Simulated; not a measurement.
# F6Na2Ni2, a composed functional: a self-consistent calculation at fixed positions

Program: an electronic-structure code (development build), plane waves with its own PAW datasets. The cell is a slab in vacuum. It was generated, and needn't be a real material.

## Input

Lengths are in Å, energies in eV and positions fractional. Keys for the starting density, mixing and convergence are left out.

```yaml
crystal:
  lattice:
    - [7.185152, 0.0, 0.0]
    - [-0.020723, 2.960433, 0.0]
    - [0.0, 0.0, 16.285536]
  atoms:
    - { symbol: F, position: [0.757031, 0.240545, 0.233369] }
    - { symbol: F, position: [0.23712, 0.290929, 0.136863] }
    - { symbol: F, position: [0.937992, 0.803725, 0.116296] }
    - { symbol: F, position: [0.459232, 0.763776, 0.262199] }
    - { symbol: F, position: [0.056048, 0.787498, 0.262717] }
    - { symbol: F, position: [0.552643, 0.797321, 0.111683] }
    - { symbol: Na, position: [0.741137, 0.282907, 0.038653] }
    - { symbol: Na, position: [0.256843, 0.801071, 0.046444] }
    - { symbol: Ni, position: [0.000615, 0.319825, 0.186702] }
    - { symbol: Ni, position: [0.508764, 0.276387, 0.184569] }
kpoints:
  mp_grid: { grid: [3, 6, 1], shift: [0.5, 0.5, 0.0] }
magnetization:
  spin_polarized: false
scf:
  occupations: { method: gaussian, width: 0.0498 }
  lower_state_search: "off"
hamiltonian:
  pseudopotentials: { kind: paw }
  xc: { exchange: rpw86, correlation: pbe }
basis:
  ecutwfc: 420
```

## Result

- Free energy: -19614.8532 eV per cell, -1961.4853 eV per atom (its zero depends on the PAW datasets)
- Energy extrapolated to zero smearing: -19614.8439 eV per cell
- Valence electrons: 96
- k-points at the start of the run: 9
- Spin: not polarised

Electrons near each atom are the smooth valence density's integral over a sphere (radii in Å: F 0.96, Na 1.40, Ni 1.38). The spheres may overlap, only waves up to 11 Å⁻¹ are summed, and the values aren't ionic charges.

| Atom | Electrons |
|---|---|
| F 1 | 6.66 |
| F 2 | 6.76 |
| F 3 | 6.74 |
| F 4 | 6.63 |
| F 5 | 6.64 |
| F 6 | 6.76 |
| Na 7 | 8.33 |
| Na 8 | 8.52 |
| Ni 9 | 18.25 |
| Ni 10 | 17.98 |

Long-wave Fourier components of the smooth valence density, as the integral over the cell of the density times exp(-iG·r), in electrons:

| h k l | d, Å | Re | Im |
|---|---|---|---|
| 0 0 1 | 16.285 | 45.4 | -72.6 |
| 0 0 2 | 8.143 | -28.5 | -52.7 |
| 1 0 0 | 7.185 | -0.31 | 1.61 |
| 1 0 1 | 6.574 | 0.26 | 0.21 |
| 1 0 -1 | 6.574 | -1.92 | 1.12 |
| 0 0 3 | 5.428 | -30.9 | 4.32 |
| 1 0 2 | 5.388 | -1.54 | -0.92 |
| 1 0 -2 | 5.388 | -1.53 | -1.28 |
| 1 0 3 | 4.331 | -4.18 | 1.41 |
| 1 0 -3 | 4.331 | 1.83 | -1.14 |
| 0 0 4 | 4.071 | 5.01 | 14.1 |
| 2 0 0 | 3.592 | 21.3 | -2.71 |
| 1 0 4 | 3.542 | -2.10 | 6.34 |
| 1 0 -4 | 3.542 | 2.01 | 3.33 |

This state isn't known to be the ground state. Spin polarisation was switched off, and a magnetic state may lie much lower.
